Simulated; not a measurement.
# Ru2In8Ca2, a composed functional: a self-consistent calculation at fixed positions

Program: an electronic-structure code (development build), plane waves with its own PAW datasets. The cell is a known structure type with other elements put in, then strained and with its atoms displaced. It was generated, and needn't be a real material.

## Input

Lengths are in Å, energies in eV and positions fractional. Keys for the starting density, mixing and convergence are left out.

```yaml
crystal:
  lattice:
    - [4.419675, -0.009706, 0.016717]
    - [2.228086, -8.433922, 0.03365]
    - [-0.027706, 0.022294, -7.22521]
  atoms:
    - { symbol: Ru, position: [0.782063, 0.446794, 0.74185] }
    - { symbol: Ru, position: [0.251909, 0.554495, 0.234428] }
    - { symbol: In, position: [0.923646, 0.144115, 0.76421] }
    - { symbol: In, position: [0.06945, 0.877584, 0.232086] }
    - { symbol: In, position: [0.48546, 0.020024, 0.005771] }
    - { symbol: In, position: [0.512675, 0.004589, 0.513816] }
    - { symbol: Ca, position: [0.120353, 0.76163, 0.745691] }
    - { symbol: Ca, position: [0.89636, 0.219194, 0.254718] }
    - { symbol: In, position: [0.327965, 0.356345, 0.957724] }
    - { symbol: In, position: [0.700905, 0.634109, 0.463622] }
    - { symbol: In, position: [0.669745, 0.633341, 0.058014] }
    - { symbol: In, position: [0.313866, 0.380487, 0.532435] }
kpoints:
  mp_grid: { grid: [4, 2, 3], shift: [0.5, 0.5, 0.0] }
magnetization:
  spin_polarized: false
scf:
  occupations: { method: fermi_dirac, width: 0.0599 }
  lower_state_search: "off"
hamiltonian:
  pseudopotentials: { kind: paw }
  xc:
    exchange: { pbe: { weight: 1.0, kappa: 0.927, mu: 0.1446 } }
    correlation: pbe
basis:
  ecutwfc: 420
```

## Result

- Free energy: -59530.8164 eV per cell, -4960.9014 eV per atom (its zero depends on the PAW datasets)
- Energy extrapolated to zero smearing: -59530.7679 eV per cell
- Valence electrons: 156
- k-points at the start of the run: 12
- Spin: not polarised

Electrons near each atom are the smooth valence density's integral over a sphere (radii in Å: Ru 1.40, In 1.40, Ca 1.40). The spheres may overlap, only waves up to 11 Å⁻¹ are summed, and the values aren't ionic charges.

| Atom | Electrons |
|---|---|
| Ru 1 | 15.25 |
| Ru 2 | 15.28 |
| In 3 | 11.59 |
| In 4 | 11.54 |
| In 5 | 11.53 |
| In 6 | 11.45 |
| Ca 7 | 8.42 |
| Ca 8 | 8.48 |
| In 9 | 11.63 |
| In 10 | 11.64 |
| In 11 | 11.66 |
| In 12 | 11.63 |

Long-wave Fourier components of the smooth valence density, as its integral over the cell times exp(-iG·r), in electrons:

| h k l | d, Å | Re | Im |
|---|---|---|---|
| 0 1 0 | 8.429 | -18.2 | -2.42 |
| 0 0 1 | 7.225 | 1.93 | -0.73 |
| 0 1 -1 | 5.502 | -15.2 | -0.84 |
| 0 1 1 | 5.469 | 19.7 | -2.29 |
| 1 1 0 | 4.280 | -0.06 | 0.43 |
| 1 0 0 | 4.271 | -4.66 | -0.30 |
| 0 2 0 | 4.214 | 18.9 | -4.66 |
| 1 1 -1 | 3.697 | -8.36 | 3.05 |
| 1 0 -1 | 3.686 | 12.8 | -5.54 |
| 1 1 1 | 3.668 | 14.0 | -2.47 |
| 1 0 1 | 3.667 | -14.5 | -2.06 |
| 0 2 -1 | 3.650 | 7.37 | -0.44 |
| 0 2 1 | 3.631 | -11.4 | -4.54 |
| 0 0 2 | 3.612 | -5.05 | -6.89 |

This state isn't known to be the ground state.
